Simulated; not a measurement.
# Se2Pb2, PBE with spin-orbit coupling: a self-consistent calculation at fixed positions

Program: an electronic-structure code (development build), plane waves with its own PAW datasets. The cell is strained, with displaced atoms. It was generated, and needn't be a real material.

## Input

Lengths are in Å, energies in eV and positions fractional. Keys for the starting density, mixing and convergence are left out.

```yaml
crystal:
  lattice:
    - [-2.946144, 0.069032, 3.060028]
    - [2.992719, -0.057365, 3.106603]
    - [-0.126397, 5.923851, 0.011667]
  atoms:
    - { symbol: Se, position: [0.942306, 0.014426, 0.502571] }
    - { symbol: Se, position: [0.486587, 0.475922, 0.000922] }
    - { symbol: Pb, position: [0.004042, 0.972712, 0.999568] }
    - { symbol: Pb, position: [0.466361, 0.491257, 0.459766] }
kpoints:
  mp_grid: { grid: [4, 4, 3], shift: [0.0, 0.5, 0.5] }
magnetization:
  noncollinear: true
  spin_orbit: true
scf:
  occupations: { method: fermi_dirac }
hamiltonian:
  pseudopotentials: { kind: paw_fr }
  xc: pbe
basis:
  ecutwfc: 420
```

## Result

- Free energy: -34830.1635 eV per cell, -8707.5409 eV per atom (its zero depends on the PAW datasets)
- Energy extrapolated to zero smearing: -34830.1600 eV per cell
- Valence electrons: 60
- k-points at the start of the run: 24
- Spin: spinor wavefunctions, with every site's spin moment under 0.01 μB

Electrons near each atom are the smooth valence density's integral over a sphere (radii in Å: Se 1.40, Pb 1.40). The spheres may overlap, only waves up to 11 Å⁻¹ are summed, and the values aren't ionic charges.

| Atom | Electrons |
|---|---|
| Se 1 | 15.01 |
| Se 2 | 15.03 |
| Pb 3 | 11.94 |
| Pb 4 | 11.98 |

Long-wave Fourier components of the smooth valence density, as its integral over the cell times exp(-iG·r), in electrons:

| h k l | d, Å | Re | Im |
|---|---|---|---|
| 0 0 1 | 5.920 | 0.33 | -2.69 |
| 0 1 0 | 4.309 | -0.04 | -2.01 |
| 1 0 0 | 4.243 | -0.59 | 1.20 |
| 0 1 -1 | 3.531 | -6.81 | -1.23 |
| 1 0 1 | 3.505 | -6.85 | -1.33 |
| 0 1 1 | 3.439 | -7.05 | 3.56 |
| 1 0 -1 | 3.395 | -5.84 | -5.95 |
| 1 1 0 | 3.083 | 36.5 | 8.72 |
| 1 -1 0 | 2.967 | 35.1 | 3.76 |
| 0 0 2 | 2.960 | 35.5 | 3.08 |
| 1 1 1 | 2.739 | 0.88 | -2.62 |
| 1 1 -1 | 2.729 | 0.05 | 0.43 |
| 1 -1 1 | 2.699 | 1.35 | -8.96 |
| 1 -1 -1 | 2.608 | 0.96 | -5.71 |

This state isn't known to be the ground state.
